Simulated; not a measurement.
# Cs2Pd4F10, a composed functional: a self-consistent calculation at fixed positions

Program: an electronic-structure code (development build), plane waves with its own PAW datasets. The cell is a slab in vacuum. It was generated, and needn't be a real material.

## Input

Lengths are in Å, energies in eV and positions fractional. Keys for the starting density, mixing and convergence are left out.

```yaml
crystal:
  lattice:
    - [7.416782, 0.0, 0.0]
    - [-0.297603, -7.535444, 0.0]
    - [0.0, 0.0, 21.11029982]
  atoms:
    - { symbol: Cs, position: [0.9828, 0.159704, 0.57864751] }
    - { symbol: Cs, position: [0.499976, 0.254786, 0.46116066] }
    - { symbol: Pd, position: [0.032341, 0.029081, 0.40264705] }
    - { symbol: Pd, position: [0.733843, 0.7118, 0.51673094] }
    - { symbol: Pd, position: [0.033667, 0.531537, 0.40495012] }
    - { symbol: Pd, position: [0.235279, 0.707693, 0.51819022] }
    - { symbol: F, position: [0.667163, 0.465635, 0.57564983] }
    - { symbol: F, position: [0.803373, 0.953242, 0.46292677] }
    - { symbol: F, position: [0.205908, 0.958316, 0.47808971] }
    - { symbol: F, position: [0.793695, 0.554884, 0.4475651] }
    - { symbol: F, position: [0.063902, 0.289363, 0.44527411] }
    - { symbol: F, position: [0.480645, 0.691641, 0.47906397] }
    - { symbol: F, position: [0.264822, 0.468955, 0.56008885] }
    - { symbol: F, position: [0.677593, 0.867935, 0.59735295] }
    - { symbol: F, position: [0.414124, 0.13185, 0.59468747] }
    - { symbol: F, position: [0.996981, 0.732592, 0.5619057] }
kpoints:
  mp_grid: { grid: [3, 3, 1], shift: [0.0, 0.5, 0.0] }
magnetization:
  spin_polarized: false
scf:
  occupations: { method: methfessel_paxton, width: 0.0143 }
  lower_state_search: "off"
hamiltonian:
  pseudopotentials: { kind: paw }
  xc: { exchange: { rpbe: 0.55, pbe: 0.45 }, correlation: pbe }
efield:
  axis: 3
  dipole_correction: true
basis:
  ecutwfc: 420
```

## Result

- Free energy: -47346.7351 eV per cell, -2959.1709 eV per atom (its zero depends on the PAW datasets)
- Energy extrapolated to zero smearing: -47346.7349 eV per cell
- Valence electrons: 160
- k-points at the start of the run: 5
- Spin: not polarised

Electrons near each atom are the smooth valence density's integral over a sphere (radii in Å: Cs 1.40, Pd 1.40, F 0.96). The spheres may overlap, only waves up to 11 Å⁻¹ are summed, and the values aren't ionic charges.

| Atom | Electrons |
|---|---|
| Cs 1 | 6.69 |
| Cs 2 | 6.69 |
| Pd 3 | 16.96 |
| Pd 4 | 17.09 |
| Pd 5 | 17.09 |
| Pd 6 | 17.19 |
| F 7 | 6.53 |
| F 8 | 6.63 |
| F 9 | 6.65 |
| F 10 | 6.72 |
| F 11 | 6.66 |
| F 12 | 6.68 |
| F 13 | 6.60 |
| F 14 | 6.55 |
| F 15 | 6.48 |
| F 16 | 6.63 |

Long-wave Fourier components of the smooth valence density, as its integral over the cell times exp(-iG·r), in electrons:

| h k l | d, Å | Re | Im |
|---|---|---|---|
| 0 0 1 | 21.110 | -145 | -5.79 |
| 0 0 2 | 10.555 | 106 | 8.80 |
| 0 1 0 | 7.535 | -6.80 | 28.4 |
| 1 0 0 | 7.411 | 31.3 | -1.27 |
| 0 1 1 | 7.097 | 3.85 | -28.2 |
| 0 1 -1 | 7.097 | 11.0 | -29.6 |
| 0 0 3 | 7.037 | -56.8 | -7.83 |
| 1 0 1 | 6.993 | -29.9 | -19.0 |
| 1 0 -1 | 6.993 | -21.6 | 21.3 |
| 0 1 2 | 6.133 | -1.57 | 29.8 |
| 0 1 -2 | 6.133 | -16.0 | 30.0 |
| 1 0 2 | 6.065 | 17.4 | 31.2 |
| 1 0 -2 | 6.065 | 5.50 | -33.0 |
| 1 -1 0 | 5.391 | 14.2 | -2.06 |

This state isn't known to be the ground state.
